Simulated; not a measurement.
# S6Sr2GdNi, RPBE +U: a self-consistent calculation at fixed positions

Program: an electronic-structure code (development build), plane waves with its own PAW datasets. The cell is a known structure type with other elements put in, then strained and with its atoms displaced. It was generated, and needn't be a real material.

## Input

Lengths are in Å, energies in eV and positions fractional. Keys for the starting density, mixing and convergence are left out.

```yaml
crystal:
  lattice:
    - [0.037578, 4.803247, 4.937845]
    - [4.870651, 0.119544, 4.855879]
    - [4.879818, 4.730447, 0.110377]
  atoms:
    - { symbol: S, position: [0.750024, 0.246627, 0.248558] }
    - { symbol: S, position: [0.252028, 0.743183, 0.248997] }
    - { symbol: S, position: [0.251863, 0.747124, 0.746435] }
    - { symbol: S, position: [0.756497, 0.249606, 0.743505] }
    - { symbol: S, position: [0.246927, 0.253701, 0.743188] }
    - { symbol: S, position: [0.756907, 0.738244, 0.248113] }
    - { symbol: Sr, position: [0.253537, 0.244552, 0.250867] }
    - { symbol: Sr, position: [0.736794, 0.753086, 0.756285] }
    - { symbol: Gd, position: [0.507017, 0.495759, 0.501085], spin: 7.0 }
    - { symbol: Ni, position: [0.000823, 0.005947, 0.995542], spin: 2.0 }
kpoints:
  mp_grid: { grid: [3, 4, 4], shift: [0.5, 0.0, 0.5] }
magnetization:
  spin_polarized: true
scf:
  occupations: { method: fermi_dirac }
hamiltonian:
  pseudopotentials: { kind: paw }
  xc: rpbe
  hubbard:
    projectors: all-electron-ortho-atomic
    sites:
      - { species: Gd, l: f, u_eff: 5.86 }
      - { species: Ni, l: d, u_eff: 5.24 }
    double_counting: amf
basis:
  ecutwfc: 420
```

## Result

- Free energy: -27737.3492 eV per cell, -2773.7349 eV per atom (its zero depends on the PAW datasets)
- Energy extrapolated to zero smearing: -27737.2603 eV per cell
- Valence electrons: 92
- k-points at the start of the run: 24
- Spin: collinear
- Total spin moment of the cell: about 1.1 μB

Electrons near each atom are the smooth valence density's integral over a sphere (radii in Å: S 1.32, Sr 1.40, Gd 1.40, Ni 1.38). The spheres may overlap, only waves up to 11 Å⁻¹ are summed, and the values aren't ionic charges. The spin moments are the program's own, from other spheres that don't overlap.

| Atom | Electrons | Spin moment, μB |
|---|---|---|
| S 1 | 5.38 | -0.12 |
| S 2 | 5.38 | -0.12 |
| S 3 | 5.38 | -0.12 |
| S 4 | 5.46 | -0.11 |
| S 5 | 5.38 | -0.12 |
| S 6 | 5.39 | -0.12 |
| Sr 7 | 7.91 | 0.00 |
| Sr 8 | 7.91 | 0.00 |
| Gd 9 | 16.52 | 0.87 |
| Ni 10 | 17.44 | 1.22 |

Long-wave Fourier components of the smooth valence density, as its integral over the cell times exp(-iG·r), in electrons:

| h k l | d, Å | Re | Im |
|---|---|---|---|
| 1 1 1 | 5.646 | 1.58 | 0.13 |
| 1 0 0 | 5.588 | 0.92 | 0.55 |
| 0 0 1 | 5.474 | 1.24 | 0.54 |
| 0 1 0 | 5.459 | 1.12 | -1.01 |
| 0 1 1 | 4.856 | 25.0 | 0.92 |
| 1 1 0 | 4.839 | 25.0 | -1.49 |
| 1 0 1 | 4.704 | 24.8 | -0.22 |
| 2 1 1 | 3.443 | 29.9 | -0.59 |
| 1 2 1 | 3.437 | 29.9 | -0.97 |
| 1 0 -1 | 3.418 | 29.7 | -0.26 |
| 1 1 2 | 3.395 | 29.7 | -0.40 |
| 1 -1 0 | 3.363 | 29.4 | 0.13 |
| 0 1 -1 | 3.307 | 29.2 | -0.19 |
| 2 2 1 | 2.952 | 3.14 | -0.32 |

This state isn't known to be the ground state.
